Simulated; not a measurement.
# Gd2Ni4, r2SCAN: a self-consistent calculation at fixed positions

Program: an electronic-structure code (development build), plane waves with its own PAW datasets. The cell is a known structure type with other elements put in, then strained and with its atoms displaced. It was generated, and needn't be a real material.

## Input

Lengths are in Å, energies in eV and positions fractional. Keys for the starting density, mixing and convergence are left out.

```yaml
crystal:
  lattice:
    - [0.000946, 3.653665, 3.651867]
    - [3.65245, 0.001254, 3.651559]
    - [3.653289, 3.654196, 0.000415]
  atoms:
    - { symbol: Gd, position: [0.015759, 0.991823, 0.022135] }
    - { symbol: Gd, position: [0.244951, 0.231316, 0.264233] }
    - { symbol: Ni, position: [0.637519, 0.639834, 0.630056] }
    - { symbol: Ni, position: [0.112528, 0.642453, 0.613753] }
    - { symbol: Ni, position: [0.614805, 0.640803, 0.112078] }
    - { symbol: Ni, position: [0.612317, 0.114566, 0.618752] }
kpoints:
  mp_grid: { grid: [4, 4, 4], shift: [0.0, 0.0, 0.0] }
magnetization:
  spin_polarized: false
scf:
  occupations: { method: fermi_dirac }
  lower_state_search: standard
hamiltonian:
  pseudopotentials: { kind: paw }
  xc: r2scan
basis:
  ecutwfc: 500
```

## Result

- Free energy: -42059.1442 eV per cell, -7009.8574 eV per atom (its zero depends on the PAW datasets)
- Energy extrapolated to zero smearing: -42058.9400 eV per cell
- Valence electrons: 108
- k-points at the start of the run: 36
- Spin: not polarised

Electrons near each atom are the smooth valence density's integral over a sphere (radii in Å: Gd 1.40, Ni 1.38). The spheres may overlap, only waves up to 11 Å⁻¹ are summed, and the values aren't ionic charges.

| Atom | Electrons |
|---|---|
| Gd 1 | 16.02 |
| Gd 2 | 15.98 |
| Ni 3 | 17.67 |
| Ni 4 | 17.69 |
| Ni 5 | 17.68 |
| Ni 6 | 17.69 |

Long-wave Fourier components of the smooth valence density, as its integral over the cell times exp(-iG·r), in electrons:

| h k l | d, Å | Re | Im |
|---|---|---|---|
| 1 1 1 | 4.218 | -4.55 | -16.4 |
| 0 0 1 | 4.218 | -9.97 | 6.89 |
| 1 0 0 | 4.217 | -8.13 | 7.44 |
| 0 1 0 | 4.216 | -2.95 | 13.4 |
| 1 0 1 | 3.653 | -4.55 | -2.31 |
| 0 1 1 | 3.652 | -3.75 | -1.38 |
| 1 1 0 | 3.651 | -4.62 | -2.34 |
| 1 1 2 | 2.584 | 17.8 | 2.33 |
| 2 1 1 | 2.583 | 17.9 | 4.96 |
| 0 1 -1 | 2.582 | 17.9 | 2.49 |
| 1 2 1 | 2.582 | 18.9 | -0.62 |
| 1 -1 0 | 2.582 | 18.2 | -2.45 |
| 1 0 -1 | 2.582 | 18.1 | 1.51 |
| 2 1 2 | 2.203 | 20.8 | -28.2 |

This state isn't known to be the ground state.
